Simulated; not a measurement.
# Mo4Li4S8, PBE: a self-consistent calculation at fixed positions

Program: an electronic-structure code (development build), plane waves with its own PAW datasets. The cell is a slab in vacuum. It was generated, and needn't be a real material.

## Input

Lengths are in Å, energies in eV and positions fractional. Keys for the starting density, mixing and convergence are left out.

```yaml
crystal:
  lattice:
    - [8.977072, 0.0, 0.0]
    - [2.202201, -6.533434, 0.0]
    - [0.0, 0.0, 14.380118]
  atoms:
    - { symbol: Mo, position: [0.103642, 0.286563, 0.275911] }
    - { symbol: Mo, position: [0.328118, 0.402894, 0.099895] }
    - { symbol: Li, position: [0.581479, 0.806999, 0.273967] }
    - { symbol: Li, position: [0.835789, 0.862822, 0.101446] }
    - { symbol: Mo, position: [0.322742, 0.847622, 0.107903] }
    - { symbol: Mo, position: [0.055117, 0.886576, 0.275542] }
    - { symbol: S, position: [0.30085, 0.856708, 0.291845] }
    - { symbol: S, position: [0.093696, 0.835004, 0.096974] }
    - { symbol: S, position: [0.535214, 0.533767, 0.158746] }
    - { symbol: S, position: [0.865189, 0.162949, 0.225878] }
    - { symbol: S, position: [0.532255, 0.023911, 0.160413] }
    - { symbol: S, position: [0.879316, 0.698085, 0.231893] }
    - { symbol: S, position: [0.722112, 0.695961, 0.017036] }
    - { symbol: S, position: [0.108685, 0.211446, 0.078759] }
    - { symbol: Li, position: [0.795546, 0.440868, 0.135163] }
    - { symbol: Li, position: [0.631945, 0.249484, 0.254265] }
kpoints:
  mp_grid: { grid: [2, 3, 1], shift: [0.5, 0.0, 0.0] }
magnetization:
  spin_polarized: false
scf:
  occupations: { method: fermi_dirac }
  lower_state_search: "off"
hamiltonian:
  pseudopotentials: { kind: paw }
  xc: pbe
basis:
  ecutwfc: 420
```

## Result

- Free energy: -27855.9792 eV per cell, -1740.9987 eV per atom (its zero depends on the PAW datasets)
- Energy extrapolated to zero smearing: -27855.7311 eV per cell
- Valence electrons: 116
- k-points at the start of the run: 3
- Spin: not polarised

Electrons near each atom are the smooth valence density's integral over a sphere (radii in Å: Mo 1.40, Li 1.40, S 1.32). The spheres may overlap, only waves up to 11 Å⁻¹ are summed, and the values aren't ionic charges.

| Atom | Electrons |
|---|---|
| Mo 1 | 12.12 |
| Mo 2 | 12.15 |
| Li 3 | 2.90 |
| Li 4 | 3.39 |
| Mo 5 | 12.67 |
| Mo 6 | 12.84 |
| S 7 | 5.47 |
| S 8 | 5.59 |
| S 9 | 5.39 |
| S 10 | 5.56 |
| S 11 | 5.26 |
| S 12 | 5.33 |
| S 13 | 5.09 |
| S 14 | 5.15 |
| Li 15 | 3.15 |
| Li 16 | 3.18 |

Long-wave Fourier components of the smooth valence density, as the integral over the cell of the density times exp(-iG·r), in electrons:

| h k l | d, Å | Re | Im |
|---|---|---|---|
| 0 0 1 | 14.380 | 43.0 | -86.3 |
| 1 0 0 | 8.507 | 11.6 | -22.6 |
| 1 0 1 | 7.322 | -25.3 | -21.9 |
| 1 0 -1 | 7.322 | 8.34 | 4.31 |
| 0 0 2 | 7.190 | -31.1 | -40.3 |
| 0 1 0 | 6.533 | 9.88 | 9.10 |
| 1 1 0 | 6.232 | 6.52 | -9.99 |
| 0 1 1 | 5.948 | 0.54 | -4.29 |
| 0 1 -1 | 5.948 | -6.84 | 16.9 |
| 1 1 1 | 5.718 | -7.52 | -9.25 |
| 1 1 -1 | 5.718 | 6.55 | 6.89 |
| 1 0 2 | 5.491 | -26.5 | 14.2 |
| 1 0 -2 | 5.491 | -5.83 | -12.2 |
| 0 1 2 | 4.835 | -7.03 | 7.27 |

This state isn't known to be the ground state.
